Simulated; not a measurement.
# I2S2As2, PBE: a self-consistent calculation at fixed positions

Program: an electronic-structure code (development build), plane waves with its own PAW datasets. The cell is a known structure type with other elements put in, then strained and with its atoms displaced. It was generated, and needn't be a real material.

## Input

Lengths are in Å, energies in eV and positions fractional. Keys for the starting density, mixing and convergence are left out.

```yaml
crystal:
  lattice:
    - [4.206163, -0.062321, 0.089251]
    - [-0.062321, 4.217959, -0.079126]
    - [0.16233, -0.143914, 8.113061]
  atoms:
    - { symbol: I, position: [0.718338, 0.270458, 0.992614] }
    - { symbol: I, position: [0.278844, 0.716471, 0.977419] }
    - { symbol: S, position: [0.221772, 0.286983, 0.646833] }
    - { symbol: S, position: [0.774229, 0.784403, 0.342303] }
    - { symbol: As, position: [0.253315, 0.217317, 0.248674] }
    - { symbol: As, position: [0.735279, 0.722134, 0.757846] }
kpoints:
  mp_grid: { grid: [4, 4, 3], shift: [0.5, 0.5, 0.5] }
magnetization:
  spin_polarized: false
scf:
  occupations: { method: fermi_dirac }
  lower_state_search: "off"
hamiltonian:
  pseudopotentials: { kind: paw }
  xc: pbe
basis:
  ecutwfc: 420
```

## Result

- Free energy: -26535.3624 eV per cell, -4422.5604 eV per atom (its zero depends on the PAW datasets)
- Energy extrapolated to zero smearing: -26535.3097 eV per cell
- Valence electrons: 76
- k-points at the start of the run: 24
- Spin: not polarised

Electrons near each atom are the smooth valence density's integral over a sphere (radii in Å: I 1.40, S 1.32, As 1.40). The spheres may overlap, only waves up to 11 Å⁻¹ are summed, and the values aren't ionic charges.

| Atom | Electrons |
|---|---|
| I 1 | 15.25 |
| I 2 | 15.28 |
| S 3 | 4.98 |
| S 4 | 4.96 |
| As 5 | 13.54 |
| As 6 | 13.73 |

Long-wave Fourier components of the smooth valence density, as its integral over the cell times exp(-iG·r), in electrons:

| h k l | d, Å | Re | Im |
|---|---|---|---|
| 0 0 1 | 8.104 | 25.5 | 2.70 |
| 0 1 0 | 4.215 | -3.97 | -0.10 |
| 1 0 0 | 4.202 | -4.83 | -0.07 |
| 0 0 2 | 4.052 | -1.50 | 5.37 |
| 0 1 -1 | 3.795 | 13.5 | 6.36 |
| 1 0 1 | 3.794 | -20.8 | -0.45 |
| 0 1 1 | 3.686 | -21.3 | -5.51 |
| 1 0 -1 | 3.670 | 10.4 | 1.86 |
| 1 -1 0 | 3.019 | 5.62 | -1.24 |
| 1 0 2 | 2.978 | -6.95 | -0.78 |
| 0 1 -2 | 2.974 | 4.00 | -1.01 |
| 1 1 0 | 2.934 | -4.09 | -2.35 |
| 1 -1 1 | 2.881 | -22.5 | -1.91 |
| 0 1 2 | 2.870 | -10.8 | -0.66 |

This state isn't known to be the ground state.
